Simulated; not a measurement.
# PdRb2I6, PBE: a self-consistent calculation at fixed positions

Program: an electronic-structure code (development build), plane waves with its own PAW datasets. The cell is a known structure type with other elements put in, then strained and with its atoms displaced. It was generated, and needn't be a real material.

## Input

Lengths are in Å, energies in eV and positions fractional. Keys for the starting density, mixing and convergence are left out.

```yaml
crystal:
  lattice:
    - [-0.078569, 5.338743, 5.504031]
    - [5.434383, 0.016473, 5.40899]
    - [5.76651, 5.575829, -0.315655]
  atoms:
    - { symbol: Pd, position: [0.97217, 0.999436, 0.008168] }
    - { symbol: Rb, position: [0.251725, 0.267144, 0.232509] }
    - { symbol: Rb, position: [0.74958, 0.76648, 0.75025] }
    - { symbol: I, position: [0.746644, 0.234236, 0.273351] }
    - { symbol: I, position: [0.25696, 0.777637, 0.22293] }
    - { symbol: I, position: [0.253387, 0.748942, 0.755785] }
    - { symbol: I, position: [0.762047, 0.239326, 0.761377] }
    - { symbol: I, position: [0.226897, 0.248573, 0.762481] }
    - { symbol: I, position: [0.795178, 0.747061, 0.257966] }
kpoints:
  mp_grid: { grid: [3, 3, 3], shift: [0.5, 0.0, 0.0] }
magnetization:
  spin_polarized: false
scf:
  occupations: { method: fermi_dirac }
  lower_state_search: "off"
hamiltonian:
  pseudopotentials: { kind: paw }
  xc: pbe
basis:
  ecutwfc: 420
```

## Result

- Free energy: -58591.0024 eV per cell, -6510.1114 eV per atom (its zero depends on the PAW datasets)
- Energy extrapolated to zero smearing: -58590.9365 eV per cell
- Valence electrons: 138
- k-points at the start of the run: 14
- Spin: not polarised

Electrons near each atom are the smooth valence density's integral over a sphere (radii in Å: Pd 1.40, Rb 1.40, I 1.40). The spheres may overlap, only waves up to 11 Å⁻¹ are summed, and the values aren't ionic charges.

| Atom | Electrons |
|---|---|
| Pd 1 | 17.38 |
| Rb 2 | 7.44 |
| Rb 3 | 7.44 |
| I 4 | 15.05 |
| I 5 | 15.07 |
| I 6 | 15.04 |
| I 7 | 15.14 |
| I 8 | 15.06 |
| I 9 | 15.16 |

Long-wave Fourier components of the smooth valence density, as its integral over the cell times exp(-iG·r), in electrons:

| h k l | d, Å | Re | Im |
|---|---|---|---|
| 0 0 1 | 6.764 | 19.5 | -0.48 |
| 1 0 0 | 6.388 | 22.0 | 2.28 |
| 1 1 1 | 6.280 | 21.9 | 1.28 |
| 0 1 0 | 6.256 | 20.8 | -0.06 |
| 0 1 1 | 5.624 | 30.6 | -0.49 |
| 1 1 0 | 5.600 | 30.7 | 4.15 |
| 1 0 1 | 5.442 | 29.6 | -4.78 |
| 1 0 -1 | 4.119 | 0.12 | -2.40 |
| 1 1 2 | 3.999 | -0.50 | 0.19 |
| 0 1 -1 | 3.978 | 0.27 | 3.04 |
| 1 2 1 | 3.834 | -0.12 | -0.56 |
| 2 1 1 | 3.832 | 1.78 | 9.64 |
| 1 -1 0 | 3.828 | -0.81 | 2.91 |
| 0 1 2 | 3.505 | 16.8 | -1.41 |

This state isn't known to be the ground state.
